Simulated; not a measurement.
# CoO2HCu2N2Br2, r2SCAN: a self-consistent calculation at fixed positions

Program: an electronic-structure code (development build), plane waves with its own PAW datasets. The cell is a stack of two films. It was generated, and needn't be a real material.

## Input

Lengths are in Å, energies in eV and positions fractional. Keys for the starting density, mixing and convergence are left out.

```yaml
crystal:
  lattice:
    - [4.375544, 0.031107, 0.041111]
    - [-0.024291, -3.301467, -0.080377]
    - [0.096909, 0.24264, 9.84575]
  atoms:
    - { symbol: Co, position: [0.92015, 0.20299, 0.10946], spin: 3.0 }
    - { symbol: O, position: [0.16119, 0.654235, 0.160661] }
    - { symbol: O, position: [0.658301, 0.668313, 0.062864] }
    - { symbol: H, position: [0.407097, 0.691447, 0.118211] }
    - { symbol: Cu, position: [0.251856, 0.461507, 0.536672], spin: 1.0 }
    - { symbol: Cu, position: [0.70244, 0.93982, 0.326336], spin: 1.0 }
    - { symbol: "N", position: [0.773726, 0.408863, 0.422498] }
    - { symbol: "N", position: [0.211464, 0.960689, 0.428339] }
    - { symbol: Br, position: [0.211137, 0.453244, 0.877444] }
    - { symbol: Br, position: [0.745549, 0.937813, 0.670348] }
kpoints:
  mp_grid: { grid: [4, 6, 2], shift: [0.5, 0.5, 0.0] }
magnetization:
  spin_polarized: true
scf:
  occupations: { method: fermi_dirac }
hamiltonian:
  pseudopotentials: { kind: paw }
  xc: r2scan
basis:
  ecutwfc: 500
```

## Result

- Free energy: -25891.6554 eV per cell, -2589.1655 eV per atom (its zero depends on the PAW datasets)
- Energy extrapolated to zero smearing: -25891.5584 eV per cell
- Valence electrons: 92
- k-points at the start of the run: 24
- Spin: collinear
- Total spin moment of the cell: about 1.4 μB

Electrons near each atom are the smooth valence density's integral over a sphere (radii in Å: Co 1.39, O 0.95, H 0.66, Cu 1.40, N 1.02, Br 1.40). The spheres may overlap, only waves up to 11 Å⁻¹ are summed, and the values aren't ionic charges. The spin moments are the program's own, from other spheres that don't overlap.

| Atom | Electrons | Spin moment, μB |
|---|---|---|
| Co 1 | 16.52 | 2.02 |
| O 2 | 5.70 | 0.00 |
| O 3 | 5.61 | -0.05 |
| H 4 | 0.88 | 0.00 |
| Cu 5 | 18.44 | -0.28 |
| Cu 6 | 18.75 | 0.20 |
| N 7 | 4.54 | 0.62 |
| N 8 | 4.45 | -0.86 |
| Br 9 | 5.90 | -0.21 |
| Br 10 | 5.92 | -0.10 |

Long-wave Fourier components of the smooth valence density, as its integral over the cell times exp(-iG·r), in electrons:

| h k l | d, Å | Re | Im |
|---|---|---|---|
| 0 0 1 | 9.836 | -11.6 | -24.5 |
| 0 0 2 | 4.918 | 12.3 | -9.84 |
| 1 0 0 | 4.375 | 9.45 | 5.99 |
| 1 0 1 | 4.025 | 28.1 | 5.50 |
| 1 0 -1 | 3.970 | -8.79 | 14.7 |
| 1 0 2 | 3.299 | -5.08 | -30.7 |
| 0 1 0 | 3.298 | -1.73 | -2.68 |
| 0 0 3 | 3.279 | -6.21 | -9.86 |
| 1 0 -2 | 3.239 | 10.2 | -5.28 |
| 0 1 -1 | 3.174 | 0.80 | 11.6 |
| 0 1 1 | 3.082 | 5.05 | -16.7 |
| 0 1 -2 | 2.803 | -12.0 | -21.0 |
| 0 1 2 | 2.679 | -28.2 | 5.18 |
| 1 -1 0 | 2.651 | 0.88 | 38.1 |

This state isn't known to be the ground state.
